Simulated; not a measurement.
# Be2Li2Rb2, a composed functional: a self-consistent calculation at fixed positions

Program: an electronic-structure code (development build), plane waves with its own PAW datasets. The cell is disordered. It was generated, and needn't be a real material.

## Input

Lengths are in Å, energies in eV and positions fractional. Keys for the starting density, mixing and convergence are left out.

```yaml
crystal:
  lattice:
    - [5.291221, -0.825404, 0.196098]
    - [1.219645, 5.137192, 0.639801]
    - [-0.340244, -0.827385, 5.062124]
  atoms:
    - { symbol: Be, position: [0.147643, 0.003458, 0.530267] }
    - { symbol: Be, position: [0.049013, 0.737809, 0.813335] }
    - { symbol: Li, position: [0.383886, 0.980352, 0.922107] }
    - { symbol: Li, position: [0.273473, 0.399891, 0.416607] }
    - { symbol: Rb, position: [0.860237, 0.268965, 0.960751] }
    - { symbol: Rb, position: [0.667004, 0.800978, 0.413435] }
kpoints:
  mp_grid: { grid: [4, 4, 4], shift: [0.0, 0.0, 0.0] }
magnetization:
  spin_polarized: false
scf:
  occupations: { method: tetrahedron }
  lower_state_search: "off"
hamiltonian:
  pseudopotentials: { kind: paw }
  xc:
    exchange: { pbe: { weight: 1.0, kappa: 0.505, mu: 0.1666 } }
    correlation: pbesol
basis:
  ecutwfc: 420
```

## Result

- Free energy: -7061.4943 eV per cell, -1176.9157 eV per atom (its zero depends on the PAW datasets)
- Valence electrons: 28
- k-points at the start of the run: 36
- Spin: not polarised

Electrons near each atom are the smooth valence density's integral over a sphere (radii in Å: Be 1.31, Li 1.40, Rb 1.40). The spheres may overlap, only waves up to 11 Å⁻¹ are summed, and the values aren't ionic charges.

| Atom | Electrons |
|---|---|
| Be 1 | 1.61 |
| Be 2 | 1.54 |
| Li 3 | 2.66 |
| Li 4 | 2.55 |
| Rb 5 | 7.54 |
| Rb 6 | 7.54 |

Long-wave Fourier components of the smooth valence density, as its integral over the cell times exp(-iG·r), in electrons:

| h k l | d, Å | Re | Im |
|---|---|---|---|
| 1 0 0 | 5.341 | 1.09 | 5.29 |
| 0 1 0 | 5.293 | 3.13 | 0.00 |
| 0 0 1 | 5.134 | 0.00 | -0.30 |
| 1 1 0 | 3.924 | -3.17 | -4.70 |
| 0 1 -1 | 3.785 | -2.12 | -8.58 |
| 1 0 -1 | 3.701 | 2.76 | -1.15 |
| 1 0 1 | 3.701 | 5.51 | 3.62 |
| 1 -1 0 | 3.615 | -0.81 | 5.31 |
| 0 1 1 | 3.593 | 2.56 | -6.45 |
| 1 1 -1 | 3.177 | 4.80 | -7.42 |
| 1 1 1 | 3.061 | 7.30 | -1.24 |
| 1 -1 1 | 3.006 | -5.76 | -5.95 |
| 1 -1 -1 | 2.908 | -10.9 | 1.28 |
| 2 0 0 | 2.670 | -3.90 | 2.13 |

This state isn't known to be the ground state.
